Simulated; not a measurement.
# Ga2H2Sn2Ba2, r2SCAN: a self-consistent calculation at fixed positions

Program: an electronic-structure code (development build), plane waves with its own PAW datasets. The cell is a slab in vacuum. It was generated, and needn't be a real material.

## Input

Lengths are in Å, energies in eV and positions fractional. Keys for the starting density, mixing and convergence are left out.

```yaml
crystal:
  lattice:
    - [5.455041, 0.0, 0.0]
    - [-0.061796, -4.644719, 0.0]
    - [0.0, 0.0, 15.541414]
  atoms:
    - { symbol: Ga, position: [0.586566, 0.928472, 0.220524] }
    - { symbol: Ga, position: [0.583057, 0.406302, 0.479959] }
    - { symbol: H, position: [0.899769, 0.895943, 0.216413] }
    - { symbol: H, position: [0.902119, 0.412984, 0.470549] }
    - { symbol: Sn, position: [0.451284, 0.423143, 0.133226] }
    - { symbol: Sn, position: [0.426763, 0.877259, 0.386966] }
    - { symbol: Ba, position: [0.978126, 0.916998, 0.058009] }
    - { symbol: Ba, position: [0.996604, 0.39329, 0.309286] }
kpoints:
  mp_grid: { grid: [4, 4, 1], shift: [0.5, 0.0, 0.0] }
magnetization:
  spin_polarized: false
scf:
  occupations: { method: fermi_dirac, width: 0.0111 }
  lower_state_search: "off"
hamiltonian:
  pseudopotentials: { kind: paw }
  xc: r2scan
basis:
  ecutwfc: 500
```

## Result

- Free energy: -31620.1220 eV per cell, -3952.5152 eV per atom (its zero depends on the PAW datasets)
- Energy extrapolated to zero smearing: -31620.1220 eV per cell
- Valence electrons: 76
- k-points at the start of the run: 8
- Spin: not polarised

Electrons near each atom are the smooth valence density's integral over a sphere (radii in Å: Ga 1.40, H 0.66, Sn 1.40, Ba 1.40). The spheres may overlap, only waves up to 11 Å⁻¹ are summed, and the values aren't ionic charges.

| Atom | Electrons |
|---|---|
| Ga 1 | 12.06 |
| Ga 2 | 11.80 |
| H 3 | 0.68 |
| H 4 | 0.64 |
| Sn 5 | 12.25 |
| Sn 6 | 12.25 |
| Ba 7 | 7.32 |
| Ba 8 | 7.35 |

Long-wave Fourier components of the smooth valence density, as the integral over the cell of the density times exp(-iG·r), in electrons:

| h k l | d, Å | Re | Im |
|---|---|---|---|
| 0 0 1 | 15.541 | -7.01 | -46.8 |
| 0 0 2 | 7.771 | 1.16 | -1.60 |
| 1 0 0 | 5.455 | -26.2 | 4.94 |
| 0 0 3 | 5.181 | -12.1 | -14.0 |
| 1 0 1 | 5.147 | 12.7 | 13.6 |
| 1 0 -1 | 5.147 | 9.42 | -18.6 |
| 0 1 0 | 4.645 | -0.70 | 0.51 |
| 1 0 2 | 4.465 | 1.79 | 1.76 |
| 1 0 -2 | 4.465 | -3.49 | -1.63 |
| 0 1 1 | 4.450 | 8.53 | -2.31 |
| 0 1 -1 | 4.450 | 2.22 | 6.68 |
| 0 1 2 | 3.987 | -14.5 | -0.62 |
| 0 1 -2 | 3.987 | -5.77 | -9.20 |
| 0 0 4 | 3.885 | -0.43 | 8.02 |

This state isn't known to be the ground state.
